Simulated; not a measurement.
# CaAuBiCrN, r2SCAN: a self-consistent calculation at fixed positions

Program: an electronic-structure code (development build), plane waves with its own PAW datasets. The cell is a stack of two films. It was generated, and needn't be a real material.

## Input

Lengths are in Å, energies in eV and positions fractional. Keys for the starting density, mixing and convergence are left out.

```yaml
crystal:
  lattice:
    - [3.675674, -0.014165, 0.055847]
    - [-1.159938, 4.027743, 0.042211]
    - [0.095711, 0.09522, 6.63929]
  atoms:
    - { symbol: Ca, position: [0.024009, 0.062354, 0.190224] }
    - { symbol: Au, position: [0.347064, 0.742729, 0.374535] }
    - { symbol: Bi, position: [0.694073, 0.396367, 0.549345] }
    - { symbol: Cr, position: [0.088852, 0.27709, 0.835803] }
    - { symbol: "N", position: [0.085609, 0.769234, 0.835689] }
kpoints:
  mp_grid: { grid: [5, 5, 3], shift: [0.0, 0.5, 0.0] }
magnetization:
  spin_polarized: false
scf:
  occupations: { method: fermi_dirac, width: 0.0978 }
  lower_state_search: "off"
hamiltonian:
  pseudopotentials: { kind: paw }
  xc: r2scan
basis:
  ecutwfc: 500
```

## Result

- Free energy: -31158.6461 eV per cell, -6231.7292 eV per atom (its zero depends on the PAW datasets)
- Energy extrapolated to zero smearing: -31158.5679 eV per cell
- Valence electrons: 63
- k-points at the start of the run: 38
- Spin: not polarised

Electrons near each atom are the smooth valence density's integral over a sphere (radii in Å: Ca 1.40, Au 1.40, Bi 1.40, Cr 1.40, N 1.02). The spheres may overlap, only waves up to 11 Å⁻¹ are summed, and the values aren't ionic charges.

| Atom | Electrons |
|---|---|
| Ca 1 | 8.90 |
| Au 2 | 18.30 |
| Bi 3 | 13.14 |
| Cr 4 | 13.39 |
| N 5 | 4.57 |

Long-wave Fourier components of the smooth valence density, as its integral over the cell times exp(-iG·r), in electrons:

| h k l | d, Å | Re | Im |
|---|---|---|---|
| 0 0 1 | 6.635 | -12.2 | -1.21 |
| 0 1 0 | 4.022 | -3.67 | -1.17 |
| 1 0 0 | 3.526 | 7.48 | -10.6 |
| 0 1 1 | 3.485 | 23.0 | -16.4 |
| 0 1 -1 | 3.396 | -5.47 | 0.22 |
| 0 0 2 | 3.317 | -3.97 | 15.6 |
| 1 0 1 | 3.162 | 11.1 | 4.11 |
| 1 -1 0 | 3.122 | -4.23 | 6.67 |
| 1 0 -1 | 3.068 | 19.5 | -12.3 |
| 1 -1 1 | 2.835 | 14.8 | 7.76 |
| 1 -1 -1 | 2.814 | 7.77 | 2.59 |
| 0 1 2 | 2.597 | -16.2 | -0.81 |
| 0 1 -2 | 2.523 | 1.85 | 2.05 |
| 1 0 2 | 2.462 | 6.24 | 8.63 |

This state isn't known to be the ground state.
